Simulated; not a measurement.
# Tm2O2I2, PBE: a self-consistent calculation at fixed positions

Program: an electronic-structure code (development build), plane waves with its own PAW datasets. The cell is a known structure type with other elements put in, at an estimated volume. It was generated, and needn't be a real material.

## Input

Lengths are in Å, energies in eV and positions fractional. Keys for the starting density, mixing and convergence are left out.

```yaml
crystal:
  lattice:
    - [3.97626834, 0.0, 0.0]
    - [0.0, 3.54613604, 0.0]
    - [0.0, 0.0, 8.49364017]
  atoms:
    - { symbol: Tm, position: [0.0, 0.5, 0.113], spin: 2.0 }
    - { symbol: Tm, position: [0.5, 0.0, 0.887], spin: 2.0 }
    - { symbol: O, position: [0.0, 0.0, 0.98] }
    - { symbol: O, position: [0.5, 0.5, 0.02] }
    - { symbol: I, position: [0.0, 0.0, 0.336] }
    - { symbol: I, position: [0.5, 0.5, 0.664] }
kpoints:
  mp_grid: { grid: [5, 5, 2], shift: [0.0, 0.0, 0.5] }
magnetization:
  spin_polarized: true
scf:
  occupations: { method: fermi_dirac }
  lower_state_search: "off"
hamiltonian:
  pseudopotentials: { kind: paw }
  xc: pbe
total_charge: -1
basis:
  ecutwfc: 420
```

## Result

- Free energy: -41976.5880 eV per cell, -6996.0980 eV per atom (its zero depends on the PAW datasets)
- Energy extrapolated to zero smearing: -41976.4194 eV per cell
- Valence electrons: 93
- k-points at the start of the run: 9
- Spin: collinear
- Total spin moment of the cell: about 3.0 μB

Electrons near each atom are the smooth valence density's integral over a sphere (radii in Å: Tm 1.40, O 0.95, I 1.40). The spheres may overlap, only waves up to 11 Å⁻¹ are summed, and the values aren't ionic charges. The spin moments are the program's own, from other spheres that don't overlap.

| Atom | Electrons | Spin moment, μB |
|---|---|---|
| Tm 1 | 21.74 | 1.45 |
| Tm 2 | 21.74 | 1.45 |
| O 3 | 5.88 | 0.04 |
| O 4 | 5.88 | 0.04 |
| I 5 | 15.50 | 0.01 |
| I 6 | 15.50 | 0.01 |

Long-wave Fourier components of the smooth valence density, as its integral over the cell times exp(-iG·r), in electrons:

| h k l | d, Å | Re | Im |
|---|---|---|---|
| 0 0 1 | 8.494 | 28.2 | 0.00 |
| 0 0 2 | 4.247 | 3.67 | 0.00 |
| 1 0 1 | 3.601 | 0.00 | -41.6 |
| 1 0 -1 | 3.601 | 0.00 | 41.6 |
| 0 1 1 | 3.272 | 0.00 | 4.07 |
| 0 1 -1 | 3.272 | 0.00 | -4.07 |
| 1 0 2 | 2.903 | 0.00 | -11.1 |
| 1 0 -2 | 2.903 | 0.00 | 11.1 |
| 0 0 3 | 2.831 | 11.2 | 0.00 |
| 0 1 2 | 2.722 | 0.00 | 47.9 |
| 0 1 -2 | 2.722 | 0.00 | -47.9 |
| 1 1 0 | 2.647 | -2.81 | 0.00 |
| 1 -1 0 | 2.647 | -2.81 | 0.00 |
| 1 1 1 | 2.527 | -22.3 | 0.00 |

This state isn't known to be the ground state. An open f shell has many self-consistent states, and a run often ends in a higher one.
